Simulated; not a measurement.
# Ba2Cd2Sb2F2, HSE06: a self-consistent calculation at fixed positions

Program: an electronic-structure code (development build), plane waves with its own PAW datasets. The cell is strained, with displaced atoms. It was generated, and needn't be a real material.

## Input

Lengths are in Å, energies in eV and positions fractional. Keys for the starting density, mixing and convergence are left out.

```yaml
crystal:
  lattice:
    - [4.538973, 0.014317, 0.002244]
    - [0.014317, 4.552922, -0.001622]
    - [0.004774, -0.00345, 9.685944]
  atoms:
    - { symbol: Ba, position: [0.275151, 0.240558, 0.373226] }
    - { symbol: Ba, position: [0.749829, 0.771236, 0.640177] }
    - { symbol: Cd, position: [0.263696, 0.752778, 0.991078] }
    - { symbol: Cd, position: [0.749024, 0.214928, 0.025567] }
    - { symbol: Sb, position: [0.21273, 0.271503, 0.819587] }
    - { symbol: Sb, position: [0.758421, 0.759492, 0.183] }
    - { symbol: F, position: [0.297634, 0.765616, 0.489098] }
    - { symbol: F, position: [0.765737, 0.205025, 0.491854] }
kpoints:
  mp_grid: { grid: [3, 3, 1], shift: [0, 0, 0] }
magnetization:
  spin_polarized: false
scf:
  occupations: { method: fermi_dirac, width: 0.0108 }
hamiltonian:
  pseudopotentials: { kind: paw }
  xc: hse06
basis:
  ecutwfc: 420
```

## Result

The hybrid ran on the mesh above. Its free energy and density were then corrected to a 4×4×2 mesh, by adding the change that a PBE run showed between the two meshes.

- Free energy: -43027.8309 eV per cell, -5378.4789 eV per atom (its zero depends on the PAW datasets)
- Valence electrons: 104
- k-points at the start of the run: 5
- Spin: not polarised

Electrons near each atom are the smooth valence density's integral over a sphere (radii in Å: Ba 1.40, Cd 1.40, Sb 1.40, F 0.96). The spheres may overlap, only waves up to 11 Å⁻¹ are summed, and the values aren't ionic charges.

| Atom | Electrons |
|---|---|
| Ba 1 | 7.39 |
| Ba 2 | 7.37 |
| Cd 3 | 18.77 |
| Cd 4 | 18.81 |
| Sb 5 | 13.23 |
| Sb 6 | 13.28 |
| F 7 | 6.76 |
| F 8 | 6.77 |

Long-wave Fourier components of the smooth valence density, as its integral over the cell times exp(-iG·r), in electrons:

| h k l | d, Å | Re | Im |
|---|---|---|---|
| 0 0 1 | 9.686 | 24.3 | -2.41 |
| 0 0 2 | 4.843 | 28.4 | -1.47 |
| 0 1 0 | 4.553 | 6.59 | 0.64 |
| 1 0 0 | 4.539 | -0.40 | 0.67 |
| 0 1 -1 | 4.122 | -8.76 | 2.92 |
| 0 1 1 | 4.119 | 9.33 | -1.73 |
| 1 0 1 | 4.112 | 17.1 | 2.33 |
| 1 0 -1 | 4.109 | -13.7 | -2.57 |
| 0 1 -2 | 3.318 | -10.5 | 2.65 |
| 0 1 2 | 3.316 | 22.0 | -2.21 |
| 1 0 2 | 3.313 | 24.5 | -1.02 |
| 1 0 -2 | 3.310 | -32.8 | -1.82 |
| 0 0 3 | 3.229 | 3.20 | -6.63 |
| 1 1 0 | 3.225 | 12.2 | 1.55 |

This state isn't known to be the ground state.
